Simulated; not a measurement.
# BrCl5K2Mn, r2SCAN: a self-consistent calculation at fixed positions

Program: an electronic-structure code (development build), plane waves with its own PAW datasets. The cell is a crystal's, with a point defect. It was generated, and needn't be a real material.

## Input

Lengths are in Å, energies in eV and positions fractional. Keys for the starting density, mixing and convergence are left out.

```yaml
crystal:
  lattice:
    - [-0.001918, 4.864766, 4.587675]
    - [4.785703, -0.032383, 4.61814]
    - [4.86748, 4.977009, -0.114161]
  atoms:
    - { symbol: Br, position: [0.781364, 0.228798, 0.215331] }
    - { symbol: Cl, position: [0.234854, 0.774633, 0.220755] }
    - { symbol: Cl, position: [0.238394, 0.759254, 0.762604] }
    - { symbol: Cl, position: [0.762312, 0.233289, 0.763425] }
    - { symbol: Cl, position: [0.253446, 0.252845, 0.738017] }
    - { symbol: Cl, position: [0.762613, 0.755472, 0.243025] }
    - { symbol: K, position: [0.239119, 0.263839, 0.244747] }
    - { symbol: K, position: [0.746503, 0.743183, 0.76552] }
    - { symbol: Mn, position: [0.005033, 0.997401, 0.994821] }
kpoints:
  mp_grid: { grid: [4, 3, 3], shift: [0.0, 0.5, 0.0] }
magnetization:
  spin_polarized: false
scf:
  occupations: { method: methfessel_paxton, width: 0.1585 }
  lower_state_search: "off"
hamiltonian:
  pseudopotentials: { kind: paw }
  xc: r2scan
basis:
  ecutwfc: 500
```

## Result

- Free energy: -15211.1489 eV per cell, -1690.1277 eV per atom (its zero depends on the PAW datasets)
- Energy extrapolated to zero smearing: -15211.1343 eV per cell
- Valence electrons: 75
- k-points at the start of the run: 19
- Spin: not polarised

Electrons near each atom are the smooth valence density's integral over a sphere (radii in Å: Br 1.40, Cl 1.28, K 1.40, Mn 1.40). The spheres may overlap, only waves up to 11 Å⁻¹ are summed, and the values aren't ionic charges.

| Atom | Electrons |
|---|---|
| Br 1 | 6.23 |
| Cl 2 | 6.25 |
| Cl 3 | 6.23 |
| Cl 4 | 6.22 |
| Cl 5 | 6.20 |
| Cl 6 | 6.23 |
| K 7 | 7.81 |
| K 8 | 7.80 |
| Mn 9 | 14.93 |

Long-wave Fourier components of the smooth valence density, as its integral over the cell times exp(-iG·r), in electrons:

| h k l | d, Å | Re | Im |
|---|---|---|---|
| 0 0 1 | 5.666 | 17.1 | 0.98 |
| 0 1 0 | 5.540 | 14.8 | 0.58 |
| 1 0 0 | 5.495 | 16.2 | -0.88 |
| 1 1 1 | 5.487 | 15.6 | 0.69 |
| 1 0 1 | 4.935 | 9.68 | -0.62 |
| 0 1 1 | 4.827 | 10.5 | 1.01 |
| 1 1 0 | 4.658 | 9.13 | -0.09 |
| 1 1 2 | 3.478 | 15.0 | -0.99 |
| 0 1 -1 | 3.439 | 13.5 | 1.05 |
| 1 -1 0 | 3.423 | 14.8 | 0.38 |
| 1 0 -1 | 3.381 | 14.7 | 1.55 |
| 2 1 1 | 3.338 | 13.3 | 0.33 |
| 1 2 1 | 3.323 | 14.5 | -0.06 |
| 1 0 2 | 2.997 | 6.83 | 0.77 |

This state isn't known to be the ground state.
